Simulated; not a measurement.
# CuCrS2, PBE: a self-consistent calculation at fixed positions

Program: an electronic-structure code (development build), plane waves with its own PAW datasets. The cell is strained, with displaced atoms. It was generated, and needn't be a real material.

## Input

Lengths are in Å, energies in eV and positions fractional. Keys for the starting density, mixing and convergence are left out.

```yaml
crystal:
  lattice:
    - [3.494824, -0.041509, -0.026454]
    - [-1.78336, 3.082383, 0.002097]
    - [-0.023394, -2.064091, 6.298598]
  atoms:
    - { symbol: Cu, position: [0.143415, 0.29474, 0.444123], spin: 1, spin_axis: [1.0, 0.0, 0.0] }
    - { symbol: Cr, position: [0.935153, 0.905757, 0.984787], spin: 3, spin_axis: [1.0, 0.0, 0.0] }
    - { symbol: S, position: [0.303671, 0.491762, 0.731861] }
    - { symbol: S, position: [0.806616, 0.590812, 0.278643] }
kpoints:
  mp_grid: { grid: [6, 6, 3], shift: [0.0, 0.0, 0.5] }
magnetization:
  noncollinear: true
  spin_orbit: false
  spin_spiral: { q: [0.0, 0.0, 0.0] }
scf:
  occupations: { method: fermi_dirac }
hamiltonian:
  pseudopotentials: { kind: paw }
  xc: pbe
basis:
  ecutwfc: 420
```

## Result

- Free energy: -11806.7768 eV per cell, -2951.6942 eV per atom (its zero depends on the PAW datasets)
- Energy extrapolated to zero smearing: -11806.7568 eV per cell
- Valence electrons: 45
- k-points at the start of the run: 56
- Spin: spinor wavefunctions

Electrons near each atom are the smooth valence density's integral over a sphere (radii in Å: Cu 1.40, Cr 1.40, S 1.32). The spheres may overlap, only waves up to 11 Å⁻¹ are summed, and the values aren't ionic charges. The spin moments are the program's own, under a smooth weight round each atom that overlaps its neighbours', so an atom can show some of a neighbour's spin and they needn't add up to the total. Each is in the spiral's frame at its atom.

| Atom | Electrons | Spin moment (x, y, z), μB |
|---|---|---|
| Cu 1 | 19.55 | -0.10, 0.00, 0.00 |
| Cr 2 | 13.04 | 2.88, 0.00, 0.00 |
| S 3 | 5.95 | -0.10, 0.00, 0.00 |
| S 4 | 5.56 | -0.05, 0.00, 0.00 |

Long-wave Fourier components of the smooth valence density, as the integral over the cell of the density times exp(-iG·r), in electrons:

| h k l | d, Å | Re | Im |
|---|---|---|---|
| 0 0 1 | 6.290 | -5.63 | -4.80 |
| 0 0 2 | 3.145 | 15.3 | 11.8 |
| 1 -1 0 | 3.031 | 19.3 | 9.99 |
| 0 1 -1 | 3.025 | 15.9 | 16.4 |
| 1 0 0 | 2.959 | 17.5 | -7.62 |
| 1 -1 1 | 2.908 | 0.44 | -14.0 |
| 0 1 0 | 2.905 | -0.96 | -7.35 |
| 1 0 -1 | 2.876 | -0.40 | 17.9 |
| 1 -1 -1 | 2.582 | 0.46 | -10.1 |
| 0 1 -2 | 2.577 | 0.29 | -4.97 |
| 1 0 1 | 2.515 | -0.81 | 9.63 |
| 1 0 -2 | 2.370 | 8.10 | -11.3 |
| 0 1 1 | 2.369 | 6.40 | 17.4 |
| 1 -1 2 | 2.369 | 6.78 | 12.8 |

This state isn't known to be the ground state.
